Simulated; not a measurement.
# Sb4S8Na4, a composed functional: a self-consistent calculation at fixed positions

Program: an electronic-structure code (development build), plane waves with its own PAW datasets. The cell is a known structure type with other elements put in, then strained and with its atoms displaced. It was generated, and needn't be a real material.

## Input

Lengths are in Å, energies in eV and positions fractional. Keys for the starting density, mixing and convergence are left out.

```yaml
crystal:
  lattice:
    - [6.177735, 0.03203, 0.080885]
    - [0.061717, 11.543042, 0.094923]
    - [-0.225796, 0.045272, 5.631675]
  atoms:
    - { symbol: Sb, position: [0.463866, 0.138537, 0.783599] }
    - { symbol: Sb, position: [0.530238, 0.634514, 0.725871] }
    - { symbol: Sb, position: [0.545225, 0.868836, 0.226768] }
    - { symbol: Sb, position: [0.47313, 0.358089, 0.287951] }
    - { symbol: S, position: [0.503824, 0.159648, 0.343536] }
    - { symbol: S, position: [0.463481, 0.656782, 0.138316] }
    - { symbol: S, position: [0.453975, 0.84186, 0.633965] }
    - { symbol: S, position: [0.524021, 0.339157, 0.863804] }
    - { symbol: Na, position: [0.021085, 0.134176, 0.247425] }
    - { symbol: Na, position: [0.998692, 0.625241, 0.232896] }
    - { symbol: Na, position: [0.020151, 0.872223, 0.738777] }
    - { symbol: Na, position: [0.000851, 0.371476, 0.776364] }
    - { symbol: S, position: [0.084878, 0.384061, 0.279892] }
    - { symbol: S, position: [0.912662, 0.883787, 0.220209] }
    - { symbol: S, position: [0.914744, 0.626563, 0.728444] }
    - { symbol: S, position: [0.08662, 0.1396, 0.771641] }
kpoints:
  mp_grid: { grid: [3, 2, 3], shift: [0.0, 0.5, 0.0] }
magnetization:
  spin_polarized: false
scf:
  occupations: { method: fermi_dirac }
  lower_state_search: "off"
hamiltonian:
  pseudopotentials: { kind: paw }
  xc: { exchange: r2scan, correlation: pbesol }
basis:
  ecutwfc: 500
```

## Result

- Free energy: -39276.8506 eV per cell, -2454.8032 eV per atom (its zero depends on the PAW datasets)
- Energy extrapolated to zero smearing: -39276.8506 eV per cell
- Valence electrons: 144
- k-points at the start of the run: 9
- Spin: not polarised

Electrons near each atom are the smooth valence density's integral over a sphere (radii in Å: Sb 1.40, S 1.32, Na 1.40). The spheres may overlap, only waves up to 11 Å⁻¹ are summed, and the values aren't ionic charges.

| Atom | Electrons |
|---|---|
| Sb 1 | 13.11 |
| Sb 2 | 13.09 |
| Sb 3 | 13.13 |
| Sb 4 | 13.15 |
| S 5 | 5.50 |
| S 6 | 5.41 |
| S 7 | 5.45 |
| S 8 | 5.47 |
| Na 9 | 8.23 |
| Na 10 | 8.22 |
| Na 11 | 8.22 |
| Na 12 | 8.24 |
| S 13 | 5.37 |
| S 14 | 5.43 |
| S 15 | 5.38 |
| S 16 | 5.43 |

Long-wave Fourier components of the smooth valence density, as the integral over the cell of the density times exp(-iG·r), in electrons:

| h k l | d, Å | Re | Im |
|---|---|---|---|
| 0 1 0 | 11.541 | -0.27 | -1.63 |
| 1 0 0 | 6.176 | -19.5 | -2.79 |
| 0 2 0 | 5.771 | -16.6 | -0.03 |
| 0 0 1 | 5.634 | 1.74 | -0.40 |
| 1 1 0 | 5.470 | -13.2 | -0.56 |
| 1 -1 0 | 5.420 | 11.5 | -1.75 |
| 0 1 1 | 5.096 | -0.56 | -1.90 |
| 0 1 -1 | 5.030 | 0.68 | 0.10 |
| 1 2 0 | 4.240 | 9.27 | 1.71 |
| 1 0 -1 | 4.219 | 0.17 | 0.57 |
| 1 -2 0 | 4.193 | 12.9 | 1.02 |
| 1 0 1 | 4.107 | 3.16 | 1.12 |
| 0 2 1 | 4.064 | 16.9 | -3.49 |
| 0 2 -1 | 3.999 | -16.7 | -0.89 |

This state isn't known to be the ground state.
